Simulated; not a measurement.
# Ge4CaBe4, r2SCAN: a self-consistent calculation at fixed positions

Program: an electronic-structure code (development build), plane waves with its own PAW datasets. The cell is a crystal's, with a point defect. It was generated, and needn't be a real material.

## Input

Lengths are in Å, energies in eV and positions fractional. Keys for the starting density, mixing and convergence are left out.

```yaml
crystal:
  lattice:
    - [4.043572, -0.055419, -0.088042]
    - [-0.055419, 3.948711, -0.071448]
    - [-0.217258, -0.17631, 10.111212]
  atoms:
    - { symbol: Ge, position: [0.277334, 0.157182, 0.389178] }
    - { symbol: Ge, position: [0.706269, 0.726325, 0.608718] }
    - { symbol: Ca, position: [0.22368, 0.187563, 0.736578] }
    - { symbol: Be, position: [0.293656, 0.232612, 0.11968] }
    - { symbol: Be, position: [0.790745, 0.688186, 0.871826] }
    - { symbol: Ge, position: [0.790159, 0.297408, 0.999039] }
    - { symbol: Ge, position: [0.295482, 0.692004, 0.009761] }
    - { symbol: Be, position: [0.774004, 0.23969, 0.494087] }
    - { symbol: Be, position: [0.205048, 0.737732, 0.493381] }
kpoints:
  mp_grid: { grid: [5, 5, 2], shift: [0.5, 0.0, 0.5] }
magnetization:
  spin_polarized: false
scf:
  occupations: { method: fermi_dirac }
  lower_state_search: "off"
hamiltonian:
  pseudopotentials: { kind: paw }
  xc: r2scan
basis:
  ecutwfc: 500
```

## Result

- Free energy: -19404.3205 eV per cell, -2156.0356 eV per atom (its zero depends on the PAW datasets)
- Energy extrapolated to zero smearing: -19404.2776 eV per cell
- Valence electrons: 74
- k-points at the start of the run: 25
- Spin: not polarised

Electrons near each atom are the smooth valence density's integral over a sphere (radii in Å: Ge 1.40, Ca 1.40, Be 1.31). The spheres may overlap, only waves up to 11 Å⁻¹ are summed, and the values aren't ionic charges.

| Atom | Electrons |
|---|---|
| Ge 1 | 13.07 |
| Ge 2 | 13.15 |
| Ca 3 | 8.45 |
| Be 4 | 1.85 |
| Be 5 | 2.02 |
| Ge 6 | 13.23 |
| Ge 7 | 13.17 |
| Be 8 | 1.99 |
| Be 9 | 2.13 |

Long-wave Fourier components of the smooth valence density, as its integral over the cell times exp(-iG·r), in electrons:

| h k l | d, Å | Re | Im |
|---|---|---|---|
| 0 0 1 | 10.099 | 4.25 | 8.28 |
| 0 0 2 | 5.050 | 23.4 | -2.32 |
| 1 0 0 | 4.040 | -3.72 | -6.81 |
| 0 1 0 | 3.946 | -0.38 | -4.77 |
| 1 0 -1 | 3.809 | 11.9 | -0.19 |
| 0 1 -1 | 3.721 | -3.71 | 1.25 |
| 1 0 1 | 3.695 | -5.99 | 1.66 |
| 0 1 1 | 3.631 | -17.5 | -3.58 |
| 0 0 3 | 3.366 | 29.4 | -7.57 |
| 1 0 -2 | 3.224 | -17.6 | 4.38 |
| 0 1 -2 | 3.166 | -25.0 | -1.11 |
| 1 0 2 | 3.089 | 13.7 | 7.25 |
| 0 1 2 | 3.055 | 9.04 | 11.6 |
| 1 -1 0 | 2.864 | 4.25 | -1.67 |

This state isn't known to be the ground state.
